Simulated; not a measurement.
# Ce3Pd3Mg3, r2SCAN +U: a self-consistent calculation at fixed positions

Program: an electronic-structure code (development build), plane waves with its own PAW datasets. The cell is a slab in vacuum. It was generated, and needn't be a real material.

## Input

Lengths are in Å, energies in eV and positions fractional. Keys for the starting density, mixing and convergence are left out.

```yaml
crystal:
  lattice:
    - [7.583106, 0.0, 0.0]
    - [-3.825562, 7.750416, 0.0]
    - [0.0, 0.0, 20.0523982]
  atoms:
    - { symbol: Ce, position: [0.473677, 0.597946, 0.54055279] }
    - { symbol: Ce, position: [0.042675, 0.672963, 0.50431924] }
    - { symbol: Ce, position: [0.536364, 0.016619, 0.42388945] }
    - { symbol: Pd, position: [0.027042, 0.043684, 0.43027719] }
    - { symbol: Mg, position: [0.840372, 0.992345, 0.56959769] }
    - { symbol: Mg, position: [0.04594, 0.36426, 0.48240189] }
    - { symbol: Mg, position: [0.287412, 0.150195, 0.53908044] }
    - { symbol: Pd, position: [0.417552, 0.896248, 0.57611055] }
    - { symbol: Pd, position: [0.681322, 0.365752, 0.450784] }
kpoints:
  mp_grid: { grid: [3, 3, 1], shift: [0.5, 0.0, 0.0] }
magnetization:
  spin_polarized: false
scf:
  occupations: { method: fermi_dirac }
hamiltonian:
  pseudopotentials: { kind: paw }
  xc: r2scan
  hubbard:
    projectors: all-electron-ortho-atomic
    sites:
      - { species: Ce, l: f, u: 8.09, j: 0.79 }
      - { species: Pd, l: d, u: 3.97, j: 0.85 }
efield:
  axis: 3
  dipole_correction: true
basis:
  ecutwfc: 500
```

## Result

- Free energy: -46489.5968 eV per cell, -5165.5108 eV per atom (its zero depends on the PAW datasets)
- Energy extrapolated to zero smearing: -46489.3250 eV per cell
- Valence electrons: 120
- k-points at the start of the run: 5
- Spin: not polarised

Electrons near each atom are the smooth valence density's integral over a sphere (radii in Å: Ce 1.40, Pd 1.40, Mg 1.40). The spheres may overlap, only waves up to 11 Å⁻¹ are summed, and the values aren't ionic charges.

| Atom | Electrons |
|---|---|
| Ce 1 | 9.24 |
| Ce 2 | 9.26 |
| Ce 3 | 9.23 |
| Pd 4 | 17.14 |
| Mg 5 | 8.73 |
| Mg 6 | 8.96 |
| Mg 7 | 8.79 |
| Pd 8 | 17.29 |
| Pd 9 | 17.27 |

Eigenvalues of the Hubbard occupation matrices (for one spin):

- Ce 1 4f: 0.00 0.00 0.00 0.00 0.00 0.00 0.55
- Ce 2 4f: 0.00 0.00 0.00 0.00 0.00 0.01 0.51
- Ce 3 4f: 0.00 0.00 0.00 0.00 0.00 0.00 0.62
- Pd 4 4d: 0.97 0.97 0.98 0.98 0.98
- Pd 8 4d: 0.94 0.95 0.96 0.96 0.97
- Pd 9 4d: 0.93 0.95 0.95 0.98 0.98

Long-wave Fourier components of the smooth valence density, as the integral over the cell of the density times exp(-iG·r), in electrons:

| h k l | d, Å | Re | Im |
|---|---|---|---|
| 0 0 1 | 20.052 | -111 | -1.40 |
| 0 0 2 | 10.026 | 85.6 | 2.50 |
| 0 1 0 | 7.750 | 24.1 | -7.46 |
| 0 1 1 | 7.229 | -31.3 | 9.71 |
| 0 1 -1 | 7.229 | -7.93 | 5.33 |
| 1 -1 0 | 6.824 | -8.34 | -1.50 |
| 1 0 0 | 6.800 | -2.75 | -1.79 |
| 0 0 3 | 6.684 | -52.0 | -3.14 |
| 1 -1 1 | 6.460 | 1.13 | -0.83 |
| 1 -1 -1 | 6.460 | 13.8 | 4.88 |
| 1 0 1 | 6.440 | 8.60 | -6.88 |
| 1 0 -1 | 6.440 | -5.68 | 10.7 |
| 0 1 2 | 6.132 | 28.5 | -11.9 |
| 0 1 -2 | 6.132 | -12.8 | -3.16 |

This state isn't known to be the ground state. Spin polarisation was switched off, and a magnetic state may lie much lower.
